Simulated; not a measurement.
# Fe2Cs2Se4, PBE: a self-consistent calculation at fixed positions

Program: an electronic-structure code (development build), plane waves with its own PAW datasets. The cell is a known structure type with other elements put in, then strained and with its atoms displaced. It was generated, and needn't be a real material.

## Input

Lengths are in Å, energies in eV and positions fractional. Keys for the starting density, mixing and convergence are left out.

```yaml
crystal:
  lattice:
    - [3.827055, 6.100343, -0.043421]
    - [3.747016, -6.050179, -0.009073]
    - [2.30866, 0.030113, -5.323296]
  atoms:
    - { symbol: Fe, position: [0.008302, 0.996835, 0.722522] }
    - { symbol: Fe, position: [0.995217, 0.020014, 0.25307] }
    - { symbol: Cs, position: [0.354777, 0.619517, 0.732178] }
    - { symbol: Cs, position: [0.631825, 0.337395, 0.275574] }
    - { symbol: Se, position: [0.282445, 0.035678, 0.92715] }
    - { symbol: Se, position: [0.943145, 0.704676, 0.608886] }
    - { symbol: Se, position: [0.693207, 0.92032, 0.097199] }
    - { symbol: Se, position: [0.100457, 0.312921, 0.384924] }
kpoints:
  mp_grid: { grid: [3, 3, 4], shift: [0.0, 0.5, 0.5] }
magnetization:
  spin_polarized: false
scf:
  occupations: { method: fermi_dirac }
  lower_state_search: "off"
hamiltonian:
  pseudopotentials: { kind: paw }
  xc: pbe
basis:
  ecutwfc: 420
```

## Result

- Free energy: -42182.8505 eV per cell, -5272.8563 eV per atom (its zero depends on the PAW datasets)
- Energy extrapolated to zero smearing: -42182.6771 eV per cell
- Valence electrons: 114
- k-points at the start of the run: 18
- Spin: not polarised

Electrons near each atom are the smooth valence density's integral over a sphere (radii in Å: Fe 1.40, Cs 1.40, Se 1.40). The spheres may overlap, only waves up to 11 Å⁻¹ are summed, and the values aren't ionic charges.

| Atom | Electrons |
|---|---|
| Fe 1 | 15.76 |
| Fe 2 | 15.70 |
| Cs 3 | 6.70 |
| Cs 4 | 6.70 |
| Se 5 | 14.97 |
| Se 6 | 15.07 |
| Se 7 | 14.96 |
| Se 8 | 15.11 |

Long-wave Fourier components of the smooth valence density, as its integral over the cell times exp(-iG·r), in electrons:

| h k l | d, Å | Re | Im |
|---|---|---|---|
| 1 -1 0 | 6.075 | 33.3 | 0.93 |
| 1 0 0 | 6.044 | 37.7 | -4.74 |
| 0 1 0 | 5.993 | 37.8 | 1.60 |
| 0 0 1 | 5.307 | -1.64 | -2.42 |
| 1 0 1 | 4.955 | -11.6 | 3.21 |
| 0 1 1 | 4.907 | 4.80 | 1.03 |
| 1 -1 1 | 4.008 | 19.4 | -1.73 |
| 1 -1 -1 | 3.986 | -26.3 | 1.32 |
| 1 1 1 | 3.654 | -3.72 | -1.08 |
| 2 -1 0 | 3.511 | 21.7 | -3.08 |
| 1 -2 0 | 3.481 | 17.2 | -0.67 |
| 1 1 0 | 3.464 | 0.96 | 0.14 |
| 1 0 -1 | 3.429 | -33.9 | -1.31 |
| 0 1 -1 | 3.427 | 40.5 | 2.70 |

This state isn't known to be the ground state.
